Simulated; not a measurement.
# I4Sc2, PBE: a self-consistent calculation at fixed positions

Program: an electronic-structure code (development build), plane waves with its own PAW datasets. The cell is a known structure type with other elements put in, then strained and with its atoms displaced. It was generated, and needn't be a real material.

## Input

Lengths are in Å, energies in eV and positions fractional. Keys for the starting density, mixing and convergence are left out.

```yaml
crystal:
  lattice:
    - [0.164506, -0.010741, 5.99349]
    - [6.245331, 0.073485, 0.164233]
    - [3.109421, 6.067293, -2.924699]
  atoms:
    - { symbol: I, position: [0.107687, 0.121711, 0.227142] }
    - { symbol: I, position: [0.897552, 0.900307, 0.776159] }
    - { symbol: I, position: [0.387372, 0.344976, 0.772985] }
    - { symbol: I, position: [0.612276, 0.659084, 0.241855] }
    - { symbol: Sc, position: [0.241432, 0.994005, 0.008297] }
    - { symbol: Sc, position: [0.758703, 0.983857, 0.005515] }
kpoints:
  mp_grid: { grid: [4, 4, 3], shift: [0.5, 0.0, 0.0] }
magnetization:
  spin_polarized: false
scf:
  occupations: { method: fermi_dirac }
  lower_state_search: "off"
hamiltonian:
  pseudopotentials: { kind: paw }
  xc: pbe
basis:
  ecutwfc: 420
```

## Result

- Free energy: -34324.7022 eV per cell, -5720.7837 eV per atom (its zero depends on the PAW datasets)
- Energy extrapolated to zero smearing: -34324.6237 eV per cell
- Valence electrons: 90
- k-points at the start of the run: 24
- Spin: not polarised

Electrons near each atom are the smooth valence density's integral over a sphere (radii in Å: I 1.40, Sc 1.40). The spheres may overlap, only waves up to 11 Å⁻¹ are summed, and the values aren't ionic charges.

| Atom | Electrons |
|---|---|
| I 1 | 15.32 |
| I 2 | 15.40 |
| I 3 | 15.28 |
| I 4 | 15.34 |
| Sc 5 | 10.42 |
| Sc 6 | 10.33 |

Long-wave Fourier components of the smooth valence density, as its integral over the cell times exp(-iG·r), in electrons:

| h k l | d, Å | Re | Im |
|---|---|---|---|
| 0 0 1 | 6.024 | 26.0 | -0.99 |
| 0 1 1 | 5.593 | 25.7 | 0.29 |
| 0 1 0 | 5.487 | 24.2 | -0.09 |
| 1 0 -1 | 5.371 | 1.35 | -1.05 |
| 1 0 0 | 5.352 | 1.81 | -0.41 |
| 1 1 0 | 4.440 | 2.78 | -0.42 |
| 1 -1 -1 | 4.208 | -0.08 | -0.15 |
| 1 1 1 | 3.597 | -44.6 | 3.44 |
| 1 1 -1 | 3.551 | 46.1 | -0.90 |
| 1 -1 -2 | 3.480 | -42.9 | -4.02 |
| 1 -1 0 | 3.419 | 45.3 | 1.39 |
| 0 1 2 | 3.413 | 9.25 | -0.04 |
| 1 0 -2 | 3.342 | 2.17 | 1.27 |
| 0 1 -1 | 3.341 | 11.1 | -0.05 |

This state isn't known to be the ground state.
